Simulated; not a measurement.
# Mg4Sn4Sr3, PBE: a self-consistent calculation at fixed positions

Program: an electronic-structure code (development build), plane waves with its own PAW datasets. The cell is a crystal's, with a point defect. It was generated, and needn't be a real material.

## Input

Lengths are in Å, energies in eV and positions fractional. Keys for the starting density, mixing and convergence are left out.

```yaml
crystal:
  lattice:
    - [8.383388, 0.141374, -0.111882]
    - [0.085032, 5.052872, -0.014981]
    - [-0.119678, -0.026643, 8.441313]
  atoms:
    - { symbol: Mg, position: [0.648235, 0.220422, 0.050319] }
    - { symbol: Mg, position: [0.887416, 0.719683, 0.532802] }
    - { symbol: Mg, position: [0.166536, 0.211287, 0.45496] }
    - { symbol: Mg, position: [0.34262, 0.74474, 0.982848] }
    - { symbol: Sn, position: [0.271182, 0.245378, 0.095601] }
    - { symbol: Sn, position: [0.238851, 0.748817, 0.608818] }
    - { symbol: Sn, position: [0.788619, 0.240967, 0.396987] }
    - { symbol: Sn, position: [0.70475, 0.747183, 0.896492] }
    - { symbol: Sr, position: [0.506043, 0.286418, 0.708836] }
    - { symbol: Sr, position: [0.976148, 0.750058, 0.189318] }
    - { symbol: Sr, position: [0.471135, 0.79803, 0.340667] }
kpoints:
  mp_grid: { grid: [2, 4, 2], shift: [0.5, 0.5, 0.5] }
magnetization:
  spin_polarized: false
scf:
  occupations: { method: fermi_dirac }
  lower_state_search: "off"
hamiltonian:
  pseudopotentials: { kind: paw }
  xc: pbe
basis:
  ecutwfc: 420
```

## Result

- Free energy: -42427.6126 eV per cell, -3857.0557 eV per atom (its zero depends on the PAW datasets)
- Energy extrapolated to zero smearing: -42427.5106 eV per cell
- Valence electrons: 126
- k-points at the start of the run: 8
- Spin: not polarised

Electrons near each atom are the smooth valence density's integral over a sphere (radii in Å: Mg 1.40, Sn 1.40, Sr 1.40). The spheres may overlap, only waves up to 11 Å⁻¹ are summed, and the values aren't ionic charges.

| Atom | Electrons |
|---|---|
| Mg 1 | 8.90 |
| Mg 2 | 8.86 |
| Mg 3 | 8.88 |
| Mg 4 | 8.93 |
| Sn 5 | 12.29 |
| Sn 6 | 12.34 |
| Sn 7 | 12.30 |
| Sn 8 | 12.28 |
| Sr 9 | 8.05 |
| Sr 10 | 8.03 |
| Sr 11 | 8.06 |

Long-wave Fourier components of the smooth valence density, as its integral over the cell times exp(-iG·r), in electrons:

| h k l | d, Å | Re | Im |
|---|---|---|---|
| 0 0 1 | 8.439 | -3.02 | -8.72 |
| 1 0 0 | 8.377 | -8.96 | -3.02 |
| 1 0 -1 | 6.028 | -18.9 | 11.0 |
| 1 0 1 | 5.866 | -18.5 | -7.59 |
| 0 1 0 | 5.051 | 2.94 | 7.19 |
| 1 1 0 | 4.391 | 0.59 | 4.17 |
| 0 1 -1 | 4.344 | 15.1 | 5.95 |
| 0 1 1 | 4.323 | -15.5 | -4.32 |
| 1 -1 0 | 4.263 | -2.96 | -7.03 |
| 0 0 2 | 4.219 | 27.3 | -3.41 |
| 2 0 0 | 4.189 | -28.3 | 4.82 |
| 1 1 -1 | 3.926 | -4.00 | 2.54 |
| 1 1 1 | 3.865 | -12.8 | 7.67 |
| 1 -1 -1 | 3.819 | 3.61 | -1.19 |

This state isn't known to be the ground state.
